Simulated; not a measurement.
# Na2Sn2BiSb, PBE: a self-consistent calculation at fixed positions

Program: an electronic-structure code (development build), plane waves with its own PAW datasets. The cell is a crystal's, with a point defect. It was generated, and needn't be a real material.

## Input

Lengths are in Å, energies in eV and positions fractional. Keys for the starting density, mixing and convergence are left out.

```yaml
crystal:
  lattice:
    - [2.084641, 3.606259, -0.001932]
    - [-2.082092, 3.604788, -0.00745]
    - [0.016669, -0.016363, 12.575668]
  atoms:
    - { symbol: Na, position: [0.247893, 0.305988, 0.689855] }
    - { symbol: Na, position: [0.747803, 0.594578, 0.22251] }
    - { symbol: Sn, position: [0.926784, 0.123121, 0.000141] }
    - { symbol: Sn, position: [0.928448, 0.03561, 0.5313] }
    - { symbol: Bi, position: [0.297249, 0.196081, 0.391083] }
    - { symbol: Sb, position: [0.677724, 0.704645, 0.893062] }
kpoints:
  mp_grid: { grid: [5, 5, 2], shift: [0.0, 0.0, 0.0] }
magnetization:
  spin_polarized: false
scf:
  occupations: { method: fermi_dirac }
  lower_state_search: "off"
hamiltonian:
  pseudopotentials: { kind: paw }
  xc: pbe
basis:
  ecutwfc: 420
```

## Result

- Free energy: -33901.6880 eV per cell, -5650.2813 eV per atom (its zero depends on the PAW datasets)
- Energy extrapolated to zero smearing: -33901.6574 eV per cell
- Valence electrons: 76
- k-points at the start of the run: 26
- Spin: not polarised

Electrons near each atom are the smooth valence density's integral over a sphere (radii in Å: Na 1.40, Sn 1.40, Bi 1.40, Sb 1.40). The spheres may overlap, only waves up to 11 Å⁻¹ are summed, and the values aren't ionic charges.

| Atom | Electrons |
|---|---|
| Na 1 | 8.25 |
| Na 2 | 8.24 |
| Sn 3 | 12.37 |
| Sn 4 | 12.30 |
| Bi 5 | 12.99 |
| Sb 6 | 13.28 |

Long-wave Fourier components of the smooth valence density, as its integral over the cell times exp(-iG·r), in electrons:

| h k l | d, Å | Re | Im |
|---|---|---|---|
| 0 0 1 | 12.576 | -1.28 | 2.06 |
| 0 0 2 | 6.288 | 15.2 | 12.2 |
| 0 0 3 | 4.192 | 4.88 | 9.65 |
| 1 0 0 | 3.609 | 9.70 | 8.45 |
| 0 1 0 | 3.607 | 7.92 | -10.4 |
| 1 1 0 | 3.606 | -9.46 | -11.7 |
| 0 1 -1 | 3.470 | -5.69 | 11.3 |
| 1 0 1 | 3.470 | 0.25 | 18.4 |
| 1 1 -1 | 3.468 | 7.48 | -12.3 |
| 1 0 -1 | 3.468 | -2.73 | 17.0 |
| 0 1 1 | 3.464 | -7.87 | 14.4 |
| 1 1 1 | 3.463 | -1.31 | -11.1 |
| 0 0 4 | 3.144 | 3.99 | 12.2 |
| 0 1 -2 | 3.133 | 25.4 | -6.57 |

This state isn't known to be the ground state.
